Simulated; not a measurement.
# P2O8Yb2, LDA +U: a self-consistent calculation at fixed positions

Program: an electronic-structure code (development build), plane waves with its own PAW datasets. The cell matches entry 1529050 of the Crystallography Open Database, at 0.997 times its volume per atom.

## Input

Lengths are in Å, energies in eV and positions fractional. Keys for the starting density, mixing and convergence are left out.

```yaml
crystal:
  lattice:
    - [-2.24357102, 2.24357102, 5.1715536]
    - [2.24357102, -2.24357102, 5.1715536]
    - [2.24357102, 2.24357102, -5.1715536]
  atoms:
    - { symbol: P, position: [0.375, 0.125, 0.25] }
    - { symbol: P, position: [0.625, 0.875, 0.75] }
    - { symbol: O, position: [0.1554, 0.8286, 0.824] }
    - { symbol: O, position: [0.3286, 0.0046, 0.6732] }
    - { symbol: O, position: [0.5046, 0.3314, 0.676] }
    - { symbol: O, position: [0.8314, 0.6554, 0.8268] }
    - { symbol: O, position: [0.8446, 0.1714, 0.176] }
    - { symbol: O, position: [0.6714, 0.9954, 0.3268] }
    - { symbol: O, position: [0.4954, 0.6686, 0.324] }
    - { symbol: O, position: [0.1686, 0.3446, 0.1732] }
    - { symbol: Yb, position: [0.875, 0.625, 0.25] }
    - { symbol: Yb, position: [0.125, 0.375, 0.75] }
  symmetry: { detect: false, time_reversal: true }
kpoints:
  mp_grid: { grid: [5, 5, 6], shift: [0.5, 0.5, 0.0] }
magnetization:
  spin_polarized: true
scf:
  occupations: { method: fermi_dirac }
  lower_state_search: "off"
hamiltonian:
  pseudopotentials: { kind: paw }
  xc: lda
  hubbard:
    projectors: all-electron-ortho-atomic
    sites: [{ species: Yb, l: f, u: 5.48, j: 0.61 }]
basis:
  ecutwfc: 420
```

## Result

- Free energy: -33016.2004 eV per cell, -2751.3500 eV per atom (its zero depends on the PAW datasets)
- Energy extrapolated to zero smearing: -33016.2004 eV per cell
- Valence electrons: 106
- k-points at the start of the run: 76
- Spin: collinear
- Total spin moment of the cell: about 0.0 μB

Electrons near each atom are the smooth valence density's integral over a sphere (radii in Å: P 1.39, O 0.95, Yb 1.40). The spheres may overlap, only waves up to 11 Å⁻¹ are summed, and the values aren't ionic charges. The spin moments are the program's own, from other spheres that don't overlap.

| Atom | Electrons | Spin moment, μB |
|---|---|---|
| P 1 | 11.86 | 0.00 |
| P 2 | 11.86 | 0.00 |
| O 3 | 6.16 | -0.01 |
| O 4 | 6.16 | 0.00 |
| O 5 | 6.16 | -0.01 |
| O 6 | 6.16 | 0.00 |
| O 7 | 6.16 | 0.01 |
| O 8 | 6.16 | 0.00 |
| O 9 | 6.16 | 0.01 |
| O 10 | 6.16 | 0.00 |
| Yb 11 | 23.42 | -0.94 |
| Yb 12 | 23.42 | 0.94 |

Long-wave Fourier components of the smooth valence density, as its integral over the cell times exp(-iG·r), in electrons:

| h k l | d, Å | Re | Im |
|---|---|---|---|
| 0 1 0 | 4.117 | -18.9 | 0.00 |
| 0 1 -1 | 4.117 | -18.9 | 0.00 |
| 1 0 0 | 4.117 | 18.9 | 0.00 |
| 1 0 -1 | 4.117 | -18.9 | 0.00 |
| 1 2 -2 | 2.734 | -12.2 | 0.00 |
| 1 2 -1 | 2.734 | 12.3 | 0.00 |
| 2 1 -2 | 2.734 | 12.3 | 0.00 |
| 2 1 -1 | 2.734 | 12.2 | 0.00 |
| 0 2 -1 | 2.704 | 32.8 | 0.00 |
| 1 1 0 | 2.704 | -32.8 | 0.00 |
| 1 1 -2 | 2.704 | 32.8 | 0.00 |
| 2 0 -1 | 2.704 | -32.8 | 0.00 |
| 2 2 -2 | 2.586 | -46.1 | 0.00 |
| 1 -1 1 | 2.244 | -4.94 | 0.00 |

This state isn't known to be the ground state.
